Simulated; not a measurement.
# CH4, PBE: a self-consistent calculation at fixed positions

Program: an electronic-structure code (development build), plane waves with its own PAW datasets. The system is an isolated atom, molecule or cluster in a periodic box.

## Input

Lengths are in Å, energies in eV and positions fractional. Keys for the starting density, mixing and convergence are left out.

```yaml
crystal:
  lattice:
    - [11.619903, 0.0, 0.0]
    - [0.0, 11.805773, 0.0]
    - [0.0, 0.0, 11.675443]
  atoms:
    - { symbol: C, position: [0.498348049, 0.486695891, 0.482074387] }
    - { symbol: H, position: [0.520786154, 0.484676161, 0.570192784] }
    - { symbol: H, position: [0.431861574, 0.425062355, 0.463214355] }
    - { symbol: H, position: [0.568138426, 0.468993757, 0.429807216] }
    - { symbol: H, position: [0.465411309, 0.574937645, 0.463759788] }
kpoints:
  mp_grid: { grid: [1, 1, 1], shift: [0.0, 0.0, 0.0] }
magnetization:
  spin_polarized: false
scf:
  occupations: { method: gaussian, width: 0.0947 }
  lower_state_search: "off"
hamiltonian:
  pseudopotentials: { kind: paw }
  xc: pbe
basis:
  ecutwfc: 420
```

## Result

- Free energy: -315.5981 eV per cell, -63.1196 eV per atom (its zero depends on the PAW datasets)
- Energy extrapolated to zero smearing: -315.5981 eV per cell
- Valence electrons: 8
- k-points at the start of the run: 1
- Spin: not polarised

Electrons near each atom are the smooth valence density's integral over a sphere (radii in Å: C 1.06, H 0.66). The spheres may overlap, only waves up to 11 Å⁻¹ are summed, and the values aren't ionic charges.

| Atom | Electrons |
|---|---|
| C 1 | 4.66 |
| H 2 | 0.91 |
| H 3 | 0.88 |
| H 4 | 0.94 |
| H 5 | 0.82 |

Long-wave Fourier components of the smooth valence density, as its integral over the cell times exp(-iG·r), in electrons:

| h k l | d, Å | Re | Im |
|---|---|---|---|
| 0 1 0 | 11.806 | -7.51 | -0.60 |
| 0 0 1 | 11.675 | -7.49 | -0.87 |
| 1 0 0 | 11.620 | -7.54 | -0.12 |
| 0 1 1 | 8.302 | 6.97 | 1.35 |
| 0 1 -1 | 8.302 | 7.11 | -0.24 |
| 1 1 0 | 8.281 | 7.09 | 0.61 |
| 1 -1 0 | 8.281 | 7.09 | -0.47 |
| 1 0 1 | 8.236 | 7.05 | 0.94 |
| 1 0 -1 | 8.236 | 7.09 | -0.65 |
| 1 1 1 | 6.755 | -6.57 | -1.33 |
| 1 1 -1 | 6.755 | -6.71 | 0.13 |
| 1 -1 1 | 6.755 | -6.69 | -0.31 |
| 1 -1 -1 | 6.755 | -6.61 | 1.12 |
| 0 2 0 | 5.903 | 6.23 | 1.08 |

This state isn't known to be the ground state.
